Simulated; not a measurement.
# Y2As2, PBE: a self-consistent calculation at fixed positions

Program: an electronic-structure code (development build), plane waves with its own PAW datasets. The cell is strained, with displaced atoms. It was generated, and needn't be a real material.

## Input

Lengths are in Å, energies in eV and positions fractional. Keys for the starting density, mixing and convergence are left out.

```yaml
crystal:
  lattice:
    - [-2.843686, 5.678918, 2.932576]
    - [2.83673, 0.037203, 2.851216]
    - [2.918004, 2.898654, -0.044071]
  atoms:
    - { symbol: "Y", position: [0.252703, 0.724739, 0.511987] }
    - { symbol: "Y", position: [0.761728, 0.235151, 0.492025] }
    - { symbol: As, position: [0.000942, 0.000742, 0.99429] }
    - { symbol: As, position: [0.488238, 0.487972, 0.027981] }
kpoints:
  mp_grid: { grid: [3, 5, 5], shift: [0.5, 0.5, 0.5] }
magnetization:
  spin_polarized: false
scf:
  occupations: { method: gaussian, width: 0.1271 }
  lower_state_search: "off"
hamiltonian:
  pseudopotentials: { kind: paw }
  xc: pbe
basis:
  ecutwfc: 420
```

## Result

- Free energy: -17415.7300 eV per cell, -4353.9325 eV per atom (its zero depends on the PAW datasets)
- Energy extrapolated to zero smearing: -17415.7285 eV per cell
- Valence electrons: 52
- k-points at the start of the run: 38
- Spin: not polarised

Electrons near each atom are the smooth valence density's integral over a sphere (radii in Å: Y 1.40, As 1.40). The spheres may overlap, only waves up to 11 Å⁻¹ are summed, and the values aren't ionic charges.

| Atom | Electrons |
|---|---|
| Y 1 | 8.92 |
| Y 2 | 8.87 |
| As 3 | 14.31 |
| As 4 | 14.27 |

Long-wave Fourier components of the smooth valence density, as its integral over the cell times exp(-iG·r), in electrons:

| h k l | d, Å | Re | Im |
|---|---|---|---|
| 1 0 0 | 6.645 | 0.54 | -1.13 |
| 1 0 1 | 3.489 | 0.48 | 1.47 |
| 0 1 1 | 3.468 | -0.31 | 1.41 |
| 0 1 0 | 3.448 | -0.36 | -0.93 |
| 0 0 1 | 3.386 | 9.83 | -1.38 |
| 2 0 0 | 3.323 | 9.90 | 2.54 |
| 1 1 1 | 3.318 | 9.96 | -0.81 |
| 1 -1 0 | 3.261 | 10.1 | 1.94 |
| 1 1 0 | 2.893 | 29.6 | 2.17 |
| 1 -1 -1 | 2.877 | 29.3 | -0.20 |
| 2 0 1 | 2.859 | 29.4 | -1.04 |
| 1 0 -1 | 2.696 | -0.56 | -2.68 |
| 2 1 1 | 2.637 | -0.23 | -0.25 |
| 2 -1 0 | 2.589 | -0.17 | -0.66 |

This state isn't known to be the ground state.
